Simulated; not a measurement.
# CrF6Tl2, r2SCAN: a self-consistent calculation at fixed positions

Program: an electronic-structure code (development build), plane waves with its own PAW datasets. The cell is a known structure type with other elements put in, then strained and with its atoms displaced. It was generated, and needn't be a real material.

## Input

Lengths are in Å, energies in eV and positions fractional. Keys for the starting density, mixing and convergence are left out.

```yaml
crystal:
  lattice:
    - [2.931754, 4.92133, -0.015355]
    - [-2.927531, 4.918892, -0.038147]
    - [0.018023, -0.024426, 4.610011]
  atoms:
    - { symbol: Cr, position: [0.011442, 0.000118, 0.998516] }
    - { symbol: F, position: [0.136938, 0.691616, 0.212175] }
    - { symbol: F, position: [0.143182, 0.157967, 0.198872] }
    - { symbol: F, position: [0.693207, 0.142589, 0.200618] }
    - { symbol: F, position: [0.853948, 0.300654, 0.783108] }
    - { symbol: F, position: [0.293423, 0.857283, 0.816859] }
    - { symbol: F, position: [0.828915, 0.832968, 0.816609] }
    - { symbol: Tl, position: [0.316689, 0.333516, 0.672246] }
    - { symbol: Tl, position: [0.664713, 0.676048, 0.312634] }
kpoints:
  mp_grid: { grid: [4, 4, 4], shift: [0.0, 0.5, 0.0] }
magnetization:
  spin_polarized: false
scf:
  occupations: { method: fermi_dirac, width: 0.0754 }
  lower_state_search: "off"
hamiltonian:
  pseudopotentials: { kind: paw }
  xc: r2scan
basis:
  ecutwfc: 500
```

## Result

- Free energy: -31161.0711 eV per cell, -3462.3412 eV per atom (its zero depends on the PAW datasets)
- Energy extrapolated to zero smearing: -31160.9463 eV per cell
- Valence electrons: 82
- k-points at the start of the run: 32
- Spin: not polarised

Electrons near each atom are the smooth valence density's integral over a sphere (radii in Å: Cr 1.40, F 0.96, Tl 1.40). The spheres may overlap, only waves up to 11 Å⁻¹ are summed, and the values aren't ionic charges.

| Atom | Electrons |
|---|---|
| Cr 1 | 16.11 |
| F 2 | 6.74 |
| F 3 | 6.80 |
| F 4 | 6.74 |
| F 5 | 6.74 |
| F 6 | 6.83 |
| F 7 | 6.73 |
| Tl 8 | 11.11 |
| Tl 9 | 11.11 |

Long-wave Fourier components of the smooth valence density, as its integral over the cell times exp(-iG·r), in electrons:

| h k l | d, Å | Re | Im |
|---|---|---|---|
| 1 0 0 | 5.036 | 13.6 | -0.55 |
| 0 1 0 | 5.032 | 12.5 | 0.37 |
| 1 1 0 | 4.920 | 8.66 | -1.01 |
| 0 0 1 | 4.610 | 15.0 | -0.73 |
| 0 1 -1 | 3.420 | 11.4 | 1.99 |
| 1 0 1 | 3.402 | 20.4 | 0.40 |
| 1 0 -1 | 3.398 | 10.5 | -0.39 |
| 1 1 -1 | 3.382 | 17.9 | -0.63 |
| 0 1 1 | 3.379 | 22.2 | 1.18 |
| 1 1 1 | 3.346 | 12.6 | -1.44 |
| 1 -1 0 | 2.930 | 12.9 | 0.74 |
| 2 1 0 | 2.863 | 11.8 | -2.28 |
| 1 2 0 | 2.861 | 11.6 | -2.55 |
| 2 0 0 | 2.518 | -12.2 | -3.42 |

This state isn't known to be the ground state.
